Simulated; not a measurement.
# Mg16O16, PBE +U: a self-consistent calculation at fixed positions

Program: an electronic-structure code (development build), plane waves with its own PAW datasets. The cell is a crystal's, with a point defect. It was generated, and needn't be a real material.

## Input

Lengths are in Å, energies in eV and positions fractional. Keys for the starting density, mixing and convergence are left out.

```yaml
crystal:
  lattice:
    - [-4.25104815, 4.25104815, 4.25104815]
    - [4.25104815, -4.25104815, 4.25104815]
    - [4.25104815, 4.25104815, -4.25104815]
  atoms:
    - { symbol: Mg, position: [0.9848688, 0.9848688, 0.0] }
    - { symbol: Mg, position: [0.9848688, 0.25, 0.7348688] }
    - { symbol: Mg, position: [0.0, 0.5, 0.5] }
    - { symbol: Mg, position: [0.0, 0.75, 0.25] }
    - { symbol: Mg, position: [0.25, 0.9848688, 0.7348688] }
    - { symbol: Mg, position: [0.25, 0.25, 0.5] }
    - { symbol: Mg, position: [0.25, 0.5151312, 0.2651312] }
    - { symbol: Mg, position: [0.25, 0.75, 0.0] }
    - { symbol: Mg, position: [0.5, 0.0, 0.5] }
    - { symbol: Mg, position: [0.5151312, 0.25, 0.2651312] }
    - { symbol: Mg, position: [0.5151312, 0.5151312, 0.0] }
    - { symbol: Mg, position: [0.5, 0.75, 0.75] }
    - { symbol: Mg, position: [0.75, 0.0, 0.25] }
    - { symbol: Mg, position: [0.75, 0.25, 0.0] }
    - { symbol: Mg, position: [0.75, 0.5, 0.75] }
    - { symbol: Mg, position: [0.75, 0.75, 0.5] }
    - { symbol: O, position: [0.5, 0.5, 0.5] }
    - { symbol: O, position: [0.5, 0.75, 0.25] }
    - { symbol: O, position: [0.5, 0.0, 0.0] }
    - { symbol: O, position: [0.5, 0.25, 0.75] }
    - { symbol: O, position: [0.75, 0.5, 0.25] }
    - { symbol: O, position: [0.75, 0.75, 0.0] }
    - { symbol: O, position: [0.75, 0.0, 0.75] }
    - { symbol: O, position: [0.75, 0.25, 0.5] }
    - { symbol: O, position: [0.0, 0.5, 0.0] }
    - { symbol: O, position: [0.0, 0.75, 0.75] }
    - { symbol: O, position: [0.0, 0.0, 0.5] }
    - { symbol: O, position: [0.0, 0.25, 0.25] }
    - { symbol: O, position: [0.25, 0.5, 0.75] }
    - { symbol: O, position: [0.25, 0.75, 0.5] }
    - { symbol: O, position: [0.25, 0.0, 0.25] }
    - { symbol: O, position: [0.25, 0.25, 0.0], spin: 1.0 }
kpoints:
  mp_grid: { grid: [3, 3, 3], shift: [0.5, 0.5, 0.5] }
magnetization:
  spin_polarized: true
scf:
  occupations: { method: gaussian, width: 0.0711 }
hamiltonian:
  pseudopotentials: { kind: paw }
  xc: pbe
  hubbard:
    projectors: all-electron-ortho-atomic
    sites: [{ species: O, l: p, u_eff: 8.56 }]
basis:
  ecutwfc: 420
total_charge: 1
```

## Result

- Free energy: -39885.4498 eV per cell, -1246.4203 eV per atom (its zero depends on the PAW datasets)
- Energy extrapolated to zero smearing: -39885.4498 eV per cell
- Valence electrons: 255
- k-points at the start of the run: 14 (the crystal's symmetry wasn't imposed)
- Spin: collinear

Electrons near each atom are the smooth valence density's integral over a sphere (radii in Å: Mg 1.40, O 0.95). The spheres may overlap, only waves up to 11 Å⁻¹ are summed, and the values aren't ionic charges. The spin moments are the program's own, from other spheres that don't overlap.

| Atom | Electrons | Spin moment, μB |
|---|---|---|
| Mg 1 | 9.54 | 0.00 |
| Mg 2 | 9.58 | 0.00 |
| Mg 3 | 9.54 | 0.00 |
| Mg 4 | 9.54 | 0.00 |
| Mg 5 | 9.58 | 0.00 |
| Mg 6 | 9.54 | 0.00 |
| Mg 7 | 9.58 | 0.00 |
| Mg 8 | 9.54 | 0.00 |
| Mg 9 | 9.54 | 0.00 |
| Mg 10 | 9.58 | 0.00 |
| Mg 11 | 9.54 | 0.00 |
| Mg 12 | 9.54 | 0.00 |
| Mg 13 | 9.54 | 0.00 |
| Mg 14 | 9.54 | 0.00 |
| Mg 15 | 9.54 | 0.00 |
| Mg 16 | 9.54 | 0.00 |
| O 17 | 5.87 | 0.00 |
| O 18 | 5.86 | 0.01 |
| O 19 | 5.87 | 0.00 |
| O 20 | 5.86 | 0.01 |
| O 21 | 5.86 | 0.01 |
| O 22 | 5.90 | 0.00 |
| O 23 | 5.86 | 0.01 |
| O 24 | 5.90 | 0.00 |
| O 25 | 5.87 | 0.00 |
| O 26 | 5.86 | 0.01 |
| O 27 | 5.87 | 0.00 |
| O 28 | 5.86 | 0.01 |
| O 29 | 5.86 | 0.01 |
| O 30 | 5.90 | 0.00 |
| O 31 | 5.86 | 0.01 |
| O 32 | 5.52 | 0.83 |

Long-wave Fourier components of the smooth valence density, as its integral over the cell times exp(-iG·r), in electrons:

| h k l | d, Å | Re | Im |
|---|---|---|---|
| 0 0 1 | 6.012 | -3.65 | 0.00 |
| 0 1 0 | 6.012 | 0.00 | 3.62 |
| 0 1 -1 | 6.012 | 0.00 | 3.62 |
| 1 0 0 | 6.012 | 0.00 | 3.62 |
| 1 0 -1 | 6.012 | 0.00 | 3.62 |
| 1 -1 0 | 6.012 | -3.65 | 0.00 |
| 1 -1 1 | 4.251 | -0.19 | 0.00 |
| 1 -1 -1 | 4.251 | -0.19 | 0.00 |
| 0 2 -1 | 3.471 | 2.85 | 0.00 |
| 1 1 0 | 3.471 | 2.85 | 0.00 |
| 1 1 -2 | 3.471 | 2.85 | 0.00 |
| 2 0 -1 | 3.471 | 2.85 | 0.00 |
| 0 1 1 | 3.471 | 0.00 | 2.96 |
| 0 1 -2 | 3.471 | 0.00 | 2.96 |

This state isn't known to be the ground state.
